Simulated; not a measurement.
# Al6Zr2, PBE: a self-consistent calculation at fixed positions

Program: an electronic-structure code (development build), plane waves with its own PAW datasets. The cell is a slab in vacuum. It was generated, and needn't be a real material.

## Input

Lengths are in Å, energies in eV and positions fractional. Keys for the starting density, mixing and convergence are left out.

```yaml
crystal:
  lattice:
    - [3.94398, 0.0, 0.0]
    - [-2.123696, 8.623065, 0.0]
    - [0.0, 0.0, 20.29356959]
  atoms:
    - { symbol: Al, position: [0.506232, 0.019009, 0.41885189] }
    - { symbol: Al, position: [0.02212, 0.041563, 0.51580038] }
    - { symbol: Al, position: [0.768538, 0.589405, 0.57355396] }
    - { symbol: Al, position: [0.260144, 0.536017, 0.46876508] }
    - { symbol: Al, position: [0.401098, 0.817885, 0.54878241] }
    - { symbol: Al, position: [0.613082, 0.283547, 0.49581374] }
    - { symbol: Zr, position: [0.170938, 0.320553, 0.58114811] }
    - { symbol: Zr, position: [0.861366, 0.777262, 0.44424402] }
kpoints:
  mp_grid: { grid: [5, 2, 1], shift: [0.5, 0.0, 0.0] }
magnetization:
  spin_polarized: false
scf:
  occupations: { method: fermi_dirac }
  lower_state_search: "off"
hamiltonian:
  pseudopotentials: { kind: paw }
  xc: pbe
efield:
  axis: 3
  dipole_correction: true
  amplitude: 0.266
basis:
  ecutwfc: 420
```

## Result

- Free energy: -11588.1337 eV per cell, -1448.5167 eV per atom (its zero depends on the PAW datasets)
- Energy extrapolated to zero smearing: -11588.0170 eV per cell
- Valence electrons: 42
- k-points at the start of the run: 6
- Spin: not polarised

Electrons near each atom are the smooth valence density's integral over a sphere (radii in Å: Al 1.40, Zr 1.40). The spheres may overlap, only waves up to 11 Å⁻¹ are summed, and the values aren't ionic charges.

| Atom | Electrons |
|---|---|
| Al 1 | 1.93 |
| Al 2 | 2.17 |
| Al 3 | 1.92 |
| Al 4 | 1.99 |
| Al 5 | 1.95 |
| Al 6 | 2.15 |
| Zr 7 | 10.06 |
| Zr 8 | 10.02 |

Long-wave Fourier components of the smooth valence density, as its integral over the cell times exp(-iG·r), in electrons:

| h k l | d, Å | Re | Im |
|---|---|---|---|
| 0 0 1 | 20.294 | -37.9 | 2.01 |
| 0 0 2 | 10.147 | 27.1 | -2.97 |
| 0 1 0 | 8.623 | -1.94 | 1.75 |
| 0 1 1 | 7.936 | 8.45 | -5.93 |
| 0 1 -1 | 7.936 | -5.33 | 1.90 |
| 0 0 3 | 6.764 | -13.7 | 2.34 |
| 0 1 2 | 6.571 | -12.6 | 9.02 |
| 0 1 -2 | 6.571 | 11.4 | -3.66 |
| 0 1 3 | 5.322 | 13.5 | -9.96 |
| 0 1 -3 | 5.322 | -14.9 | 3.24 |
| 0 0 4 | 5.073 | 1.69 | -0.32 |
| 0 1 4 | 4.373 | -11.6 | 8.66 |
| 0 1 -4 | 4.373 | 15.1 | -1.46 |
| 0 2 0 | 4.311 | -10.5 | 7.91 |

This state isn't known to be the ground state.
